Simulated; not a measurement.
# Pt2Si2Ba2, ωPBEh: a self-consistent calculation at fixed positions

Program: an electronic-structure code (development build), plane waves with its own PAW datasets. The cell is a known structure type with other elements put in, at an estimated volume. It was generated, and needn't be a real material.

## Input

Lengths are in Å, energies in eV and positions fractional. Keys for the starting density, mixing and convergence are left out.

```yaml
crystal:
  lattice:
    - [2.272892, 3.93676, 0.0]
    - [-2.272892, 3.93676, 0.0]
    - [0.0, 0.0, 8.62449]
  atoms:
    - { symbol: Pt, position: [0.0, 0.0, 0.0] }
    - { symbol: Pt, position: [0.0, 0.0, 0.5] }
    - { symbol: Si, position: [0.3333, 0.3334, 0.75] }
    - { symbol: Si, position: [0.6666, 0.6667, 0.25] }
    - { symbol: Ba, position: [0.3333, 0.3334, 0.25] }
    - { symbol: Ba, position: [0.6666, 0.6667, 0.75] }
kpoints:
  mp_grid: { grid: [3, 3, 1], shift: [0, 0, 0] }
magnetization:
  spin_polarized: false
scf:
  occupations: { method: fermi_dirac, width: 0.1421 }
hamiltonian:
  pseudopotentials: { kind: paw }
  xc: wpbeh
basis:
  ecutwfc: 420
```

## Result

The hybrid ran on the mesh above. Its free energy and density were then corrected to a 5×5×2 mesh, by adding the change that a PBE run showed between the two meshes.

- Free energy: -38195.1439 eV per cell, -6365.8573 eV per atom (its zero depends on the PAW datasets)
- Valence electrons: 64
- k-points at the start of the run: 4
- Spin: not polarised

Electrons near each atom are the smooth valence density's integral over a sphere (radii in Å: Pt 1.40, Si 1.40, Ba 1.40). The spheres may overlap, only waves up to 11 Å⁻¹ are summed, and the values aren't ionic charges.

| Atom | Electrons |
|---|---|
| Pt 1 | 16.75 |
| Pt 2 | 16.75 |
| Si 3 | 3.14 |
| Si 4 | 3.14 |
| Ba 5 | 7.60 |
| Ba 6 | 7.60 |

Long-wave Fourier components of the smooth valence density, as the integral over the cell of the density times exp(-iG·r), in electrons:

| h k l | d, Å | Re | Im |
|---|---|---|---|
| 0 0 2 | 4.312 | 12.5 | 0.00 |
| 0 1 0 | 3.937 | 19.8 | 0.00 |
| 1 0 0 | 3.937 | 19.8 | 0.00 |
| 1 1 0 | 3.937 | 19.8 | 0.00 |
| 0 1 1 | 3.581 | -5.09 | 0.00 |
| 0 1 -1 | 3.581 | 5.09 | 0.00 |
| 1 0 1 | 3.581 | -5.09 | 0.00 |
| 1 0 -1 | 3.581 | 5.09 | 0.00 |
| 1 1 1 | 3.581 | 5.09 | 0.00 |
| 1 1 -1 | 3.581 | -5.09 | 0.00 |
| 0 1 2 | 2.907 | 25.2 | 0.00 |
| 0 1 -2 | 2.907 | 25.2 | 0.00 |
| 1 0 2 | 2.907 | 25.2 | 0.00 |
| 1 0 -2 | 2.907 | 25.2 | 0.00 |

This state isn't known to be the ground state.
